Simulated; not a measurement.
# Ca4C8, r2SCAN: a self-consistent calculation at fixed positions

Program: an electronic-structure code (development build), plane waves with its own PAW datasets. The cell is strained, with displaced atoms. It was generated, and needn't be a real material.

## Input

Lengths are in Å, energies in eV and positions fractional. Keys for the starting density, mixing and convergence are left out.

```yaml
crystal:
  lattice:
    - [6.003118, 0.114371, -0.088511]
    - [0.114371, 5.650937, 0.029167]
    - [-0.088511, 0.029167, 5.944094]
  atoms:
    - { symbol: Ca, position: [0.250125, 0.256296, 0.252105] }
    - { symbol: Ca, position: [0.74217, 0.743881, 0.249278] }
    - { symbol: Ca, position: [0.261308, 0.741217, 0.753606] }
    - { symbol: Ca, position: [0.746965, 0.237066, 0.737473] }
    - { symbol: C, position: [0.901652, 0.894254, 0.894737] }
    - { symbol: C, position: [0.092765, 0.083703, 0.890495] }
    - { symbol: C, position: [0.901256, 0.094779, 0.105956] }
    - { symbol: C, position: [0.122565, 0.903104, 0.097347] }
    - { symbol: C, position: [0.600292, 0.594492, 0.594091] }
    - { symbol: C, position: [0.397444, 0.420774, 0.608403] }
    - { symbol: C, position: [0.600096, 0.40748, 0.396721] }
    - { symbol: C, position: [0.389194, 0.592571, 0.395517] }
kpoints:
  mp_grid: { grid: [3, 3, 3], shift: [0.5, 0.5, 0.0] }
magnetization:
  spin_polarized: false
scf:
  occupations: { method: fermi_dirac, width: 0.0281 }
  lower_state_search: "off"
hamiltonian:
  pseudopotentials: { kind: paw }
  xc: r2scan
basis:
  ecutwfc: 500
```

## Result

- Free energy: -9289.4079 eV per cell, -774.1173 eV per atom (its zero depends on the PAW datasets)
- Energy extrapolated to zero smearing: -9289.4079 eV per cell
- Valence electrons: 72
- k-points at the start of the run: 14
- Spin: not polarised

Electrons near each atom are the smooth valence density's integral over a sphere (radii in Å: Ca 1.40, C 1.06). The spheres may overlap, only waves up to 11 Å⁻¹ are summed, and the values aren't ionic charges.

| Atom | Electrons |
|---|---|
| Ca 1 | 8.66 |
| Ca 2 | 8.61 |
| Ca 3 | 8.78 |
| Ca 4 | 8.74 |
| C 5 | 4.00 |
| C 6 | 4.12 |
| C 7 | 3.92 |
| C 8 | 4.00 |
| C 9 | 4.17 |
| C 10 | 4.15 |
| C 11 | 4.12 |
| C 12 | 4.15 |

Long-wave Fourier components of the smooth valence density, as its integral over the cell times exp(-iG·r), in electrons:

| h k l | d, Å | Re | Im |
|---|---|---|---|
| 1 0 0 | 5.998 | -1.15 | -0.53 |
| 0 0 1 | 5.942 | -0.63 | 0.14 |
| 0 1 0 | 5.647 | -0.68 | 0.72 |
| 1 0 -1 | 4.286 | 16.2 | -0.91 |
| 1 1 0 | 4.195 | 17.0 | 0.14 |
| 1 0 1 | 4.159 | 15.7 | -0.66 |
| 0 1 1 | 4.116 | 15.9 | 1.80 |
| 0 1 -1 | 4.071 | 16.3 | 0.09 |
| 1 -1 0 | 4.033 | 15.6 | 1.61 |
| 1 1 -1 | 3.448 | 0.68 | -20.5 |
| 1 1 1 | 3.406 | -1.50 | 20.1 |
| 1 -1 -1 | 3.381 | 0.69 | 18.9 |
| 1 -1 1 | 3.294 | -0.86 | -19.8 |
| 2 0 0 | 2.999 | -18.4 | 0.09 |

This state isn't known to be the ground state.
